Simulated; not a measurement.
# Ag2Te4Ga2, PBEsol with spin-orbit coupling: a self-consistent calculation at fixed positions

Program: an electronic-structure code (development build), plane waves with its own PAW datasets. The cell is a known structure type with other elements put in, at an estimated volume, with no exact symmetry. It was generated, and needn't be a real material.

## Input

Lengths are in Å, energies in eV and positions fractional. Keys for the starting density, mixing and convergence are left out.

```yaml
crystal:
  lattice:
    - [-0.01664868, 5.96994715, -0.00559077]
    - [5.99646441, -0.01664868, -0.01539654]
    - [3.00520421, 2.98220411, -5.93564588]
  atoms:
    - { symbol: Ag, position: [0.999045, 0.969708, 0.997929] }
    - { symbol: Ag, position: [0.739787, 0.239121, 0.497424] }
    - { symbol: Te, position: [0.435407, 0.439702, 0.70253] }
    - { symbol: Te, position: [0.637448, 0.154775, 0.221799] }
    - { symbol: Te, position: [0.886186, 0.922392, 0.718026] }
    - { symbol: Te, position: [0.138564, 0.662579, 0.232374] }
    - { symbol: Ga, position: [0.45426, 0.461266, 0.036229] }
    - { symbol: Ga, position: [0.274694, 0.804861, 0.479629] }
kpoints:
  mp_grid: { grid: [4, 4, 3], shift: [0.0, 0.0, 0.5] }
magnetization:
  noncollinear: true
  spin_orbit: true
scf:
  occupations: { method: fermi_dirac }
hamiltonian:
  pseudopotentials: { kind: paw_fr }
  xc: pbesol
basis:
  ecutwfc: 420
```

## Result

- Free energy: -50151.6978 eV per cell, -6268.9622 eV per atom (its zero depends on the PAW datasets)
- Energy extrapolated to zero smearing: -50151.6968 eV per cell
- Valence electrons: 128
- k-points at the start of the run: 26
- Spin: spinor wavefunctions, with every site's spin moment under 0.01 μB

Electrons near each atom are the smooth valence density's integral over a sphere (radii in Å: Ag 1.40, Te 1.40, Ga 1.40). The spheres may overlap, only waves up to 11 Å⁻¹ are summed, and the values aren't ionic charges.

| Atom | Electrons |
|---|---|
| Ag 1 | 18.37 |
| Ag 2 | 18.47 |
| Te 3 | 14.30 |
| Te 4 | 14.40 |
| Te 5 | 14.39 |
| Te 6 | 14.36 |
| Ga 7 | 12.26 |
| Ga 8 | 12.22 |

Long-wave Fourier components of the smooth valence density, as the integral over the cell of the density times exp(-iG·r), in electrons:

| h k l | d, Å | Re | Im |
|---|---|---|---|
| 0 0 1 | 5.925 | -3.04 | -4.59 |
| 0 1 1 | 5.362 | 1.97 | 7.38 |
| 0 1 0 | 5.339 | 10.1 | -3.73 |
| 1 0 1 | 5.336 | 4.19 | -6.90 |
| 1 0 0 | 5.327 | 0.68 | 5.58 |
| 1 -1 0 | 4.242 | -0.15 | -4.34 |
| 1 1 1 | 4.219 | 1.33 | 11.9 |
| 1 -1 -1 | 3.453 | 43.6 | -41.5 |
| 1 -1 1 | 3.446 | 32.7 | 38.8 |
| 1 1 2 | 3.445 | 44.4 | -37.9 |
| 1 1 0 | 3.429 | 61.0 | 41.8 |
| 0 1 2 | 3.307 | 4.24 | 0.04 |
| 1 0 2 | 3.297 | 5.61 | 6.58 |
| 1 0 -1 | 3.291 | 12.0 | -7.37 |

This state isn't known to be the ground state.
